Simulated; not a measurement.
# NdK2C2O6, PBE: a self-consistent calculation at fixed positions

Program: an electronic-structure code (development build), plane waves with its own PAW datasets. The cell is a known structure type with other elements put in, then strained and with its atoms displaced. It was generated, and needn't be a real material.

## Input

Lengths are in Å, energies in eV and positions fractional. Keys for the starting density, mixing and convergence are left out.

```yaml
crystal:
  lattice:
    - [2.666422, 4.631192, 0.022557]
    - [-2.70266, 4.652114, 0.0121]
    - [0.02382, -3.071971, 6.029207]
  atoms:
    - { symbol: Nd, position: [0.019471, 0.001871, 0.013475] }
    - { symbol: K, position: [0.212399, 0.216785, 0.644444] }
    - { symbol: K, position: [0.776684, 0.796709, 0.363392] }
    - { symbol: C, position: [0.59366, 0.565599, 0.744478] }
    - { symbol: C, position: [0.429326, 0.385797, 0.246756] }
    - { symbol: O, position: [0.69237, 0.294974, 0.733563] }
    - { symbol: O, position: [0.744604, 0.717031, 0.753972] }
    - { symbol: O, position: [0.31251, 0.736921, 0.755108] }
    - { symbol: O, position: [0.3034, 0.695034, 0.249029] }
    - { symbol: O, position: [0.677337, 0.291316, 0.242838] }
    - { symbol: O, position: [0.271584, 0.300428, 0.259082] }
kpoints:
  mp_grid: { grid: [4, 4, 3], shift: [0.5, 0.5, 0.0] }
magnetization:
  spin_polarized: false
scf:
  occupations: { method: fermi_dirac }
  lower_state_search: "off"
hamiltonian:
  pseudopotentials: { kind: paw }
  xc: pbe
basis:
  ecutwfc: 420
```

## Result

- Free energy: -14315.3107 eV per cell, -1301.3919 eV per atom (its zero depends on the PAW datasets)
- Energy extrapolated to zero smearing: -14314.9616 eV per cell
- Valence electrons: 76
- k-points at the start of the run: 24
- Spin: not polarised

Electrons near each atom are the smooth valence density's integral over a sphere (radii in Å: Nd 1.40, K 1.40, C 1.06, O 0.95). The spheres may overlap, only waves up to 11 Å⁻¹ are summed, and the values aren't ionic charges.

| Atom | Electrons |
|---|---|
| Nd 1 | 11.72 |
| K 2 | 7.90 |
| K 3 | 7.90 |
| C 4 | 5.65 |
| C 5 | 6.51 |
| O 6 | 6.01 |
| O 7 | 5.85 |
| O 8 | 5.93 |
| O 9 | 5.82 |
| O 10 | 6.18 |
| O 11 | 6.15 |

Long-wave Fourier components of the smooth valence density, as its integral over the cell times exp(-iG·r), in electrons:

| h k l | d, Å | Re | Im |
|---|---|---|---|
| 0 0 1 | 6.041 | 1.25 | -0.68 |
| 0 1 0 | 4.517 | 0.39 | -0.58 |
| 1 0 0 | 4.495 | -1.61 | -0.94 |
| 1 1 -1 | 4.488 | 1.86 | -0.22 |
| 0 1 -1 | 4.146 | 10.8 | 0.36 |
| 1 1 0 | 4.144 | 10.9 | -0.02 |
| 1 0 -1 | 4.112 | 11.2 | -2.01 |
| 1 0 1 | 3.250 | 2.29 | -0.74 |
| 0 1 1 | 3.250 | 2.18 | 0.84 |
| 1 1 -2 | 3.230 | 2.13 | 1.50 |
| 0 0 2 | 3.020 | -26.5 | -1.66 |
| 1 1 1 | 2.867 | 23.3 | -2.02 |
| 0 1 -2 | 2.861 | 25.8 | 0.92 |
| 1 0 -2 | 2.845 | 23.9 | 0.54 |

This state isn't known to be the ground state.
